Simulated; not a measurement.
# MgCl2, a composed functional: a self-consistent calculation at fixed positions

Program: an electronic-structure code (development build), plane waves with its own PAW datasets. The cell matches entry 9009129 of the Crystallography Open Database, at 0.972 times its volume per atom.

## Input

Lengths are in Å, energies in eV and positions fractional. Keys for the starting density, mixing and convergence are left out.

```yaml
crystal:
  lattice:
    - [3.562114, 0.0, 0.0]
    - [-1.781057, 3.084883, 0.0]
    - [0.0, -2.056586, 5.807751]
  atoms:
    - { symbol: Mg, position: [0.0, 0.0, 0.0] }
    - { symbol: Cl, position: [0.25, 0.5, 0.75] }
    - { symbol: Cl, position: [0.75, 0.5, 0.25] }
kpoints:
  mp_grid: { grid: [4, 4, 2], shift: [0, 0, 0] }
magnetization:
  spin_polarized: false
scf:
  occupations: { method: fermi_dirac }
hamiltonian:
  pseudopotentials: { kind: paw }
  xc:
    exchange: pbe
    correlation: pbe
    exx: { coeff: 0.379, omega: 0.213 }
basis:
  ecutwfc: 420
```

## Result

The hybrid ran on the mesh above. Its free energy and density were then corrected to a 6×6×3 mesh, by adding the change that a PBE run showed between the two meshes.

- Free energy: -4091.1197 eV per cell, -1363.7066 eV per atom (its zero depends on the PAW datasets)
- Valence electrons: 24
- k-points at the start of the run: 14
- Spin: not polarised

Electrons near each atom are the smooth valence density's integral over a sphere (radii in Å: Mg 1.40, Cl 1.28). The spheres may overlap, only waves up to 11 Å⁻¹ are summed, and the values aren't ionic charges.

| Atom | Electrons |
|---|---|
| Mg 1 | 8.99 |
| Cl 2 | 6.30 |
| Cl 3 | 6.30 |

Long-wave Fourier components of the smooth valence density, as its integral over the cell times exp(-iG·r), in electrons:

| h k l | d, Å | Re | Im |
|---|---|---|---|
| 0 0 1 | 5.808 | 8.70 | 0.00 |
| 0 1 -1 | 3.038 | 7.05 | 0.00 |
| 1 0 0 | 3.038 | 7.05 | 0.00 |
| 1 -1 0 | 3.038 | 7.05 | 0.00 |
| 1 0 -1 | 2.908 | 0.19 | 0.00 |
| 1 -1 1 | 2.908 | 0.19 | 0.00 |
| 0 1 0 | 2.908 | 0.19 | 0.00 |
| 0 0 2 | 2.904 | 0.24 | 0.00 |
| 1 0 1 | 2.518 | 11.8 | 0.00 |
| 1 -1 -1 | 2.518 | 11.8 | 0.00 |
| 0 1 -2 | 2.518 | 11.8 | 0.00 |
| 1 0 -2 | 2.310 | 6.11 | 0.00 |
| 1 -1 2 | 2.310 | 6.11 | 0.00 |
| 0 1 1 | 2.310 | 6.11 | 0.00 |

This state isn't known to be the ground state.
